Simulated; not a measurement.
# Ce2Cd2Cs2Se6, PBE: a self-consistent calculation at fixed positions

Program: an electronic-structure code (development build), plane waves with its own PAW datasets. The cell matches entry 4313789 of the Crystallography Open Database, at 0.986 times its volume per atom.

## Input

Lengths are in Å, energies in eV and positions fractional. Keys for the starting density, mixing and convergence are left out.

```yaml
crystal:
  lattice:
    - [4.367219, 0.0, 0.0]
    - [2.183609, -7.84095, 0.0]
    - [0.0, 0.0, -11.368721]
  atoms:
    - { symbol: Ce, position: [0.0, 0.0, 0.0] }
    - { symbol: Ce, position: [0.0, 0.0, 0.5] }
    - { symbol: Cd, position: [0.45987, 0.08026, 0.75] }
    - { symbol: Cd, position: [0.54013, 0.91974, 0.25] }
    - { symbol: Cs, position: [0.74216, 0.51568, 0.75] }
    - { symbol: Cs, position: [0.25784, 0.48432, 0.25] }
    - { symbol: Se, position: [0.06045, 0.8791, 0.75] }
    - { symbol: Se, position: [0.93955, 0.1209, 0.25] }
    - { symbol: Se, position: [0.37639, 0.24722, 0.94648] }
    - { symbol: Se, position: [0.62361, 0.75278, 0.44648] }
    - { symbol: Se, position: [0.62361, 0.75278, 0.05352] }
    - { symbol: Se, position: [0.37639, 0.24722, 0.55352] }
kpoints:
  mp_grid: { grid: [4, 3, 2], shift: [0.5, 0.0, 0.0] }
magnetization:
  spin_polarized: false
scf:
  occupations: { method: fermi_dirac }
  lower_state_search: "off"
hamiltonian:
  pseudopotentials: { kind: paw }
  xc: pbe
basis:
  ecutwfc: 420
```

## Result

- Free energy: -73832.1197 eV per cell, -6152.6766 eV per atom (its zero depends on the PAW datasets)
- Energy extrapolated to zero smearing: -73831.7866 eV per cell
- Valence electrons: 178
- k-points at the start of the run: 12
- Spin: not polarised

Electrons near each atom are the smooth valence density's integral over a sphere (radii in Å: Ce 1.40, Cd 1.40, Cs 1.40, Se 1.40). The spheres may overlap, only waves up to 11 Å⁻¹ are summed, and the values aren't ionic charges.

| Atom | Electrons |
|---|---|
| Ce 1 | 9.29 |
| Ce 2 | 9.29 |
| Cd 3 | 18.83 |
| Cd 4 | 18.83 |
| Cs 5 | 6.70 |
| Cs 6 | 6.70 |
| Se 7 | 15.11 |
| Se 8 | 15.11 |
| Se 9 | 15.07 |
| Se 10 | 15.07 |
| Se 11 | 15.07 |
| Se 12 | 15.07 |

Long-wave Fourier components of the smooth valence density, as its integral over the cell times exp(-iG·r), in electrons:

| h k l | d, Å | Re | Im |
|---|---|---|---|
| 0 1 0 | 7.841 | 61.0 | 0.00 |
| 0 1 1 | 6.455 | 15.3 | 0.00 |
| 0 1 -1 | 6.455 | -15.3 | 0.00 |
| 0 0 2 | 5.684 | -13.9 | 0.00 |
| 0 1 2 | 4.602 | -21.7 | 0.00 |
| 0 1 -2 | 4.602 | -21.7 | 0.00 |
| 1 0 0 | 4.207 | -30.5 | 0.00 |
| 1 1 0 | 4.207 | -30.5 | 0.00 |
| 1 0 1 | 3.946 | 19.8 | 0.00 |
| 1 0 -1 | 3.946 | -19.8 | 0.00 |
| 1 1 1 | 3.946 | -19.8 | 0.00 |
| 1 1 -1 | 3.946 | 19.8 | 0.00 |
| 0 2 0 | 3.921 | -10.7 | 0.00 |
| 0 2 1 | 3.706 | 3.20 | 0.00 |

This state isn't known to be the ground state.
